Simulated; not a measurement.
# NaO2Ni, PBE with spin-orbit coupling: a self-consistent calculation at fixed positions

Program: an electronic-structure code (development build), plane waves with its own PAW datasets. The cell is a known structure type with other elements put in, at an estimated volume. It was generated, and needn't be a real material.

## Input

Lengths are in Å, energies in eV and positions fractional. Keys for the starting density, mixing and convergence are left out.

```yaml
crystal:
  lattice:
    - [3.080959, 0.0, 0.0]
    - [-1.540479, 2.668191, 0.0]
    - [0.0, -1.778791, 5.148855]
  atoms:
    - { symbol: Na, position: [0.0, 0.0, 0.0] }
    - { symbol: O, position: [0.234, 0.468, 0.702] }
    - { symbol: O, position: [0.766, 0.532, 0.298] }
    - { symbol: Ni, position: [0.5, 0.0, 0.5], spin: 2, spin_axis: [1.0, 0.0, 0.0] }
kpoints:
  mp_grid: { grid: [7, 7, 4], shift: [0.0, 0.5, 0.0] }
magnetization:
  noncollinear: true
  spin_orbit: true
scf:
  occupations: { method: fermi_dirac }
hamiltonian:
  pseudopotentials: { kind: paw_fr }
  xc: pbe
basis:
  ecutwfc: 420
```

## Result

- Free energy: -8460.7254 eV per cell, -2115.1814 eV per atom (its zero depends on the PAW datasets)
- Energy extrapolated to zero smearing: -8460.6871 eV per cell
- Valence electrons: 39
- k-points at the start of the run: 60
- Spin: spinor wavefunctions
- Total spin moment of the cell: about (1.0, 0.0, 0.0) μB

Electrons near each atom are the smooth valence density's integral over a sphere (radii in Å: Na 1.40, O 0.95, Ni 1.38). The spheres may overlap, only waves up to 11 Å⁻¹ are summed, and the values aren't ionic charges. The spin moments are the program's own, under a smooth weight round each atom that overlaps its neighbours', so an atom can show some of a neighbour's spin and they needn't add up to the total.

| Atom | Electrons | Spin moment (x, y, z), μB |
|---|---|---|
| Na 1 | 8.55 | 0.01, 0.00, 0.00 |
| O 2 | 5.60 | 0.14, 0.00, 0.00 |
| O 3 | 5.60 | 0.14, 0.00, 0.00 |
| Ni 4 | 17.77 | 0.79, 0.00, 0.00 |

Long-wave Fourier components of the smooth valence density, as its integral over the cell times exp(-iG·r), in electrons:

| h k l | d, Å | Re | Im |
|---|---|---|---|
| 0 0 1 | 5.149 | -11.4 | 0.00 |
| 0 1 -1 | 2.629 | -5.48 | 0.00 |
| 1 0 0 | 2.629 | -5.48 | 0.00 |
| 1 -1 0 | 2.629 | -5.48 | 0.00 |
| 0 0 2 | 2.574 | 12.1 | 0.00 |
| 0 1 0 | 2.522 | 10.8 | 0.00 |
| 1 -1 1 | 2.522 | 10.8 | 0.00 |
| 1 0 -1 | 2.522 | 10.8 | 0.00 |
| 0 1 -2 | 2.195 | 23.1 | 0.00 |
| 1 0 1 | 2.195 | 23.1 | 0.00 |
| 1 -1 -1 | 2.195 | 23.1 | 0.00 |
| 0 1 1 | 2.019 | -2.30 | 0.00 |
| 1 0 -2 | 2.019 | -2.30 | 0.00 |
| 1 -1 2 | 2.019 | -2.30 | 0.00 |

This state isn't known to be the ground state.
